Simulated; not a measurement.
# Rb2Cl6P2, PBE: a self-consistent calculation at fixed positions

Program: an electronic-structure code (development build), plane waves with its own PAW datasets. The cell is a known structure type with other elements put in, at an estimated volume. It was generated, and needn't be a real material.

## Input

Lengths are in Å, energies in eV and positions fractional. Keys for the starting density, mixing and convergence are left out.

```yaml
crystal:
  lattice:
    - [3.609889, 6.252511, 0.0]
    - [-3.609889, 6.252511, 0.0]
    - [0.0, 0.0, 6.018143]
  atoms:
    - { symbol: Rb, position: [0.3333, 0.3334, 0.75] }
    - { symbol: Rb, position: [0.6666, 0.6667, 0.25] }
    - { symbol: Cl, position: [0.15754, 0.15754, 0.25] }
    - { symbol: Cl, position: [0.84246, 0.31508, 0.75] }
    - { symbol: Cl, position: [0.68492, 0.15754, 0.25] }
    - { symbol: Cl, position: [0.84246, 0.84246, 0.75] }
    - { symbol: Cl, position: [0.15754, 0.68492, 0.25] }
    - { symbol: Cl, position: [0.31508, 0.84246, 0.75] }
    - { symbol: P, position: [0.0, 0.0, 0.0] }
    - { symbol: P, position: [0.0, 0.0, 0.5] }
kpoints:
  mp_grid: { grid: [3, 3, 3], shift: [0.0, 0.0, 0.5] }
magnetization:
  spin_polarized: false
scf:
  occupations: { method: fermi_dirac }
  lower_state_search: "off"
hamiltonian:
  pseudopotentials: { kind: paw }
  xc: pbe
basis:
  ecutwfc: 420
```

## Result

- Free energy: -14528.9735 eV per cell, -1452.8974 eV per atom (its zero depends on the PAW datasets)
- Energy extrapolated to zero smearing: -14528.8177 eV per cell
- Valence electrons: 70
- k-points at the start of the run: 8
- Spin: not polarised

Electrons near each atom are the smooth valence density's integral over a sphere (radii in Å: Rb 1.40, Cl 1.28, P 1.39). The spheres may overlap, only waves up to 11 Å⁻¹ are summed, and the values aren't ionic charges.

| Atom | Electrons |
|---|---|
| Rb 1 | 7.43 |
| Rb 2 | 7.43 |
| Cl 3 | 6.20 |
| Cl 4 | 6.20 |
| Cl 5 | 6.20 |
| Cl 6 | 6.20 |
| Cl 7 | 6.20 |
| Cl 8 | 6.20 |
| P 9 | 4.22 |
| P 10 | 4.22 |

Long-wave Fourier components of the smooth valence density, as its integral over the cell times exp(-iG·r), in electrons:

| h k l | d, Å | Re | Im |
|---|---|---|---|
| 0 1 0 | 6.253 | 8.83 | 0.00 |
| 1 0 0 | 6.253 | 8.83 | 0.00 |
| 1 1 0 | 6.253 | 8.83 | 0.00 |
| 0 1 1 | 4.336 | 2.53 | 0.00 |
| 0 1 -1 | 4.336 | -2.53 | 0.00 |
| 1 0 1 | 4.336 | 2.53 | 0.00 |
| 1 0 -1 | 4.336 | -2.53 | 0.00 |
| 1 1 1 | 4.336 | -2.54 | 0.00 |
| 1 1 -1 | 4.336 | 2.54 | 0.00 |
| 1 -1 0 | 3.610 | 6.27 | 0.01 |
| 1 2 0 | 3.610 | 6.27 | 0.00 |
| 2 1 0 | 3.610 | 6.27 | 0.00 |
| 0 2 0 | 3.126 | -11.7 | 0.00 |
| 2 0 0 | 3.126 | -11.7 | 0.00 |

This state isn't known to be the ground state.
